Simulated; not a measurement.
# Hf4H8, r2SCAN: a self-consistent calculation at fixed positions

Program: an electronic-structure code (development build), plane waves with its own PAW datasets. The cell is a known structure type with other elements put in, then strained and with its atoms displaced. It was generated, and needn't be a real material.

## Input

Lengths are in Å, energies in eV and positions fractional. Keys for the starting density, mixing and convergence are left out.

```yaml
crystal:
  lattice:
    - [6.755675, -0.006391, -0.002889]
    - [-0.005539, 5.840561, -0.004678]
    - [-0.001525, -0.002849, 3.566556]
  atoms:
    - { symbol: Hf, position: [0.024322, 0.221874, 0.268337] }
    - { symbol: Hf, position: [0.994367, 0.762002, 0.8179] }
    - { symbol: Hf, position: [0.504177, 0.295395, 0.782907] }
    - { symbol: Hf, position: [0.492409, 0.701903, 0.239536] }
    - { symbol: H, position: [0.42765, 0.239545, 0.213832] }
    - { symbol: H, position: [0.575259, 0.764463, 0.717272] }
    - { symbol: H, position: [0.922736, 0.280053, 0.728683] }
    - { symbol: H, position: [0.060797, 0.716138, 0.210303] }
    - { symbol: H, position: [0.749069, 0.968593, 0.263084] }
    - { symbol: H, position: [0.256512, 0.998675, 0.745982] }
    - { symbol: H, position: [0.210792, 0.529603, 0.802135] }
    - { symbol: H, position: [0.75781, 0.526331, 0.220621] }
kpoints:
  mp_grid: { grid: [3, 3, 5], shift: [0.5, 0.5, 0.0] }
magnetization:
  spin_polarized: false
scf:
  occupations: { method: gaussian, width: 0.0362 }
  lower_state_search: "off"
hamiltonian:
  pseudopotentials: { kind: paw }
  xc: r2scan
basis:
  ecutwfc: 500
```

## Result

- Free energy: -63055.6595 eV per cell, -5254.6383 eV per atom (its zero depends on the PAW datasets)
- Energy extrapolated to zero smearing: -63055.6580 eV per cell
- Valence electrons: 112
- k-points at the start of the run: 23
- Spin: not polarised

Electrons near each atom are the smooth valence density's integral over a sphere (radii in Å: Hf 1.40, H 0.66). The spheres may overlap, only waves up to 11 Å⁻¹ are summed, and the values aren't ionic charges.

| Atom | Electrons |
|---|---|
| Hf 1 | 23.78 |
| Hf 2 | 24.09 |
| Hf 3 | 23.98 |
| Hf 4 | 23.94 |
| H 5 | 0.77 |
| H 6 | 0.72 |
| H 7 | 0.72 |
| H 8 | 0.88 |
| H 9 | 0.58 |
| H 10 | 0.58 |
| H 11 | 0.62 |
| H 12 | 0.61 |

Long-wave Fourier components of the smooth valence density, as its integral over the cell times exp(-iG·r), in electrons:

| h k l | d, Å | Re | Im |
|---|---|---|---|
| 1 0 0 | 6.756 | -0.03 | -3.15 |
| 0 1 0 | 5.840 | -7.75 | 0.73 |
| 1 -1 0 | 4.422 | 19.6 | -1.15 |
| 1 1 0 | 4.414 | 14.3 | 0.34 |
| 0 0 1 | 3.567 | 11.5 | -1.98 |
| 2 0 0 | 3.378 | 73.1 | -3.74 |
| 1 0 -1 | 3.155 | 3.61 | 0.96 |
| 1 0 1 | 3.153 | -2.27 | -0.69 |
| 0 1 -1 | 3.046 | -1.86 | 8.31 |
| 0 1 1 | 3.042 | -1.41 | 5.49 |
| 2 -1 0 | 2.926 | 0.22 | -1.28 |
| 2 1 0 | 2.922 | -12.2 | -0.15 |
| 0 2 0 | 2.920 | -61.0 | -4.03 |
| 1 -1 1 | 2.777 | 60.5 | -15.5 |

This state isn't known to be the ground state.
